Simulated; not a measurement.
# SnHfPd, HSE06: a self-consistent calculation at fixed positions

Program: an electronic-structure code (development build), plane waves with its own PAW datasets. The cell is strained, with displaced atoms. It was generated, and needn't be a real material.

## Input

Lengths are in Å, energies in eV and positions fractional. Keys for the starting density, mixing and convergence are left out.

```yaml
crystal:
  lattice:
    - [0.100326, 3.018552, 3.168084]
    - [3.182548, -0.045234, 3.313643]
    - [3.135952, 3.117516, 0.001362]
  atoms:
    - { symbol: Sn, position: [0.537336, 0.508689, 0.465482], spin: 0.0 }
    - { symbol: Hf, position: [0.025088, 0.963008, 0.034186], spin: 0.0 }
    - { symbol: Pd, position: [0.279864, 0.306848, 0.224934], spin: 1.0 }
kpoints:
  mp_grid: { grid: [3, 3, 3], shift: [0, 0, 0] }
magnetization:
  spin_polarized: true
scf:
  occupations: { method: fermi_dirac }
hamiltonian:
  pseudopotentials: { kind: paw }
  xc: hse06
basis:
  ecutwfc: 420
```

## Result

The hybrid ran on the mesh above. Its free energy and density were then corrected to a 5×5×5 mesh, by adding the change that a PBE run showed between the two meshes.

- Free energy: -28727.0105 eV per cell, -9575.6702 eV per atom (its zero depends on the PAW datasets)
- Valence electrons: 58
- k-points at the start of the run: 14
- Spin: collinear, with every site's spin moment under 0.01 μB

Electrons near each atom are the smooth valence density's integral over a sphere (radii in Å: Sn 1.40, Hf 1.40, Pd 1.40). The spheres may overlap, only waves up to 11 Å⁻¹ are summed, and the values aren't ionic charges.

| Atom | Electrons |
|---|---|
| Sn 1 | 12.52 |
| Hf 2 | 23.95 |
| Pd 3 | 17.81 |

Long-wave Fourier components of the smooth valence density, as the integral over the cell of the density times exp(-iG·r), in electrons:

| h k l | d, Å | Re | Im |
|---|---|---|---|
| 0 1 0 | 3.717 | 4.62 | -7.57 |
| 1 1 1 | 3.651 | 14.8 | 10.4 |
| 0 0 1 | 3.650 | 11.8 | -19.4 |
| 1 0 0 | 3.500 | 7.30 | -13.6 |
| 1 1 0 | 3.235 | 15.9 | 5.31 |
| 0 1 1 | 3.106 | 14.2 | 4.04 |
| 1 0 1 | 3.088 | 12.8 | -6.20 |
| 1 2 1 | 2.295 | 26.6 | -5.51 |
| 0 1 -1 | 2.287 | 26.2 | 0.03 |
| 1 1 2 | 2.211 | 26.8 | -5.80 |
| 1 0 -1 | 2.190 | 26.5 | -4.61 |
| 2 1 1 | 2.184 | 25.3 | -10.2 |
| 1 -1 0 | 2.170 | 25.9 | -4.66 |
| 1 2 0 | 1.983 | 12.3 | 9.76 |

This state isn't known to be the ground state.
